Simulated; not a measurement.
# RhMn3N, PBE: a self-consistent calculation at fixed positions

Program: an electronic-structure code (development build), plane waves with its own PAW datasets. The cell is strained, with displaced atoms. It was generated, and needn't be a real material.

## Input

Lengths are in Å, energies in eV and positions fractional. Keys for the starting density, mixing and convergence are left out.

```yaml
crystal:
  lattice:
    - [4.041861, 0.003394, 0.002402]
    - [0.003394, 3.991104, -0.024067]
    - [0.002402, -0.024067, 3.973336]
  atoms:
    - { symbol: Rh, position: [0.013825, 0.011201, 0.998056] }
    - { symbol: Mn, position: [0.006384, 0.498743, 0.48562] }
    - { symbol: Mn, position: [0.501421, 0.002255, 0.506667] }
    - { symbol: Mn, position: [0.515501, 0.501797, 0.996899] }
    - { symbol: "N", position: [0.484056, 0.502644, 0.477438] }
kpoints:
  mp_grid: { grid: [5, 5, 5], shift: [0.0, 0.5, 0.5] }
magnetization:
  spin_polarized: false
scf:
  occupations: { method: fermi_dirac }
  lower_state_search: "off"
hamiltonian:
  pseudopotentials: { kind: paw }
  xc: pbe
basis:
  ecutwfc: 420
```

## Result

- Free energy: -18482.6655 eV per cell, -3696.5331 eV per atom (its zero depends on the PAW datasets)
- Energy extrapolated to zero smearing: -18482.5066 eV per cell
- Valence electrons: 67
- k-points at the start of the run: 63
- Spin: not polarised

Electrons near each atom are the smooth valence density's integral over a sphere (radii in Å: Rh 1.40, Mn 1.40, N 1.02). The spheres may overlap, only waves up to 11 Å⁻¹ are summed, and the values aren't ionic charges.

| Atom | Electrons |
|---|---|
| Rh 1 | 16.06 |
| Mn 2 | 14.68 |
| Mn 3 | 14.69 |
| Mn 4 | 14.74 |
| N 5 | 5.04 |

Long-wave Fourier components of the smooth valence density, as its integral over the cell times exp(-iG·r), in electrons:

| h k l | d, Å | Re | Im |
|---|---|---|---|
| 1 0 0 | 4.042 | -2.93 | -0.73 |
| 0 1 0 | 3.991 | -2.97 | -0.98 |
| 0 0 1 | 3.973 | -2.84 | -0.74 |
| 1 1 0 | 2.842 | 3.10 | -1.86 |
| 1 -1 0 | 2.837 | 3.23 | -0.22 |
| 1 0 1 | 2.835 | 3.18 | -0.20 |
| 0 1 -1 | 2.833 | 3.16 | -2.15 |
| 1 0 -1 | 2.832 | 3.36 | 1.68 |
| 0 1 1 | 2.799 | 3.13 | 1.27 |
| 1 1 -1 | 2.320 | 31.0 | -3.20 |
| 1 -1 1 | 2.319 | 31.3 | -1.24 |
| 1 1 1 | 2.303 | 30.9 | -2.58 |
| 1 -1 -1 | 2.299 | 30.8 | -1.84 |
| 2 0 0 | 2.021 | 31.1 | -2.95 |

This state isn't known to be the ground state.
